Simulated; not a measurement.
# Cl2Ba2H2, HSE06: a self-consistent calculation at fixed positions

Program: an electronic-structure code (development build), plane waves with its own PAW datasets. The cell is a crystal's, with a point defect. It was generated, and needn't be a real material.

## Input

Lengths are in Å, energies in eV and positions fractional. Keys for the starting density, mixing and convergence are left out.

```yaml
crystal:
  lattice:
    - [4.353338, -0.052397, 0.034305]
    - [-0.052397, 4.405267, -0.015352]
    - [0.056049, -0.025082, 7.174715]
  atoms:
    - { symbol: Cl, position: [0.019688, 0.495273, 0.218817] }
    - { symbol: Ba, position: [0.535315, 0.992562, 0.790352] }
    - { symbol: H, position: [0.005239, 5.7e-05, 0.009073] }
    - { symbol: H, position: [0.497366, 0.48892, 0.979271] }
    - { symbol: Cl, position: [0.007394, 0.533377, 0.645381] }
    - { symbol: Ba, position: [0.47956, 0.999904, 0.316152] }
kpoints:
  mp_grid: { grid: [3, 2, 2], shift: [0, 0, 0] }
magnetization:
  spin_polarized: false
scf:
  occupations: { method: gaussian, width: 0.0258 }
hamiltonian:
  pseudopotentials: { kind: paw }
  xc: hse06
basis:
  ecutwfc: 420
```

## Result

The hybrid ran on the mesh above. Its free energy and density were then corrected to a 4×4×3 mesh, by adding the change that a PBE run showed between the two meshes.

- Free energy: -14106.9703 eV per cell, -2351.1617 eV per atom (its zero depends on the PAW datasets)
- Valence electrons: 36
- k-points at the start of the run: 8
- Spin: not polarised

Electrons near each atom are the smooth valence density's integral over a sphere (radii in Å: Cl 1.28, Ba 1.40, H 0.66). The spheres may overlap, only waves up to 11 Å⁻¹ are summed, and the values aren't ionic charges.

| Atom | Electrons |
|---|---|
| Cl 1 | 6.26 |
| Ba 2 | 7.37 |
| H 3 | 0.61 |
| H 4 | 0.62 |
| Cl 5 | 6.24 |
| Ba 6 | 7.31 |

Long-wave Fourier components of the smooth valence density, as the integral over the cell of the density times exp(-iG·r), in electrons:

| h k l | d, Å | Re | Im |
|---|---|---|---|
| 0 0 1 | 7.174 | -1.52 | -0.65 |
| 0 1 0 | 4.404 | 0.93 | 1.16 |
| 1 0 0 | 4.352 | -0.67 | -0.41 |
| 0 1 -1 | 3.765 | 2.26 | -1.77 |
| 1 0 1 | 3.747 | -3.17 | -0.82 |
| 0 1 1 | 3.742 | 0.01 | 0.47 |
| 1 0 -1 | 3.695 | 0.78 | 1.79 |
| 0 0 2 | 3.587 | -10.4 | -0.12 |
| 1 -1 0 | 3.133 | -13.0 | 0.37 |
| 1 1 0 | 3.059 | -12.6 | 1.49 |
| 1 -1 1 | 2.888 | 3.39 | 1.34 |
| 1 -1 -1 | 2.855 | 3.78 | 0.10 |
| 1 1 1 | 2.821 | 2.21 | 0.48 |
| 1 1 -1 | 2.808 | 4.62 | -0.72 |

This state isn't known to be the ground state.
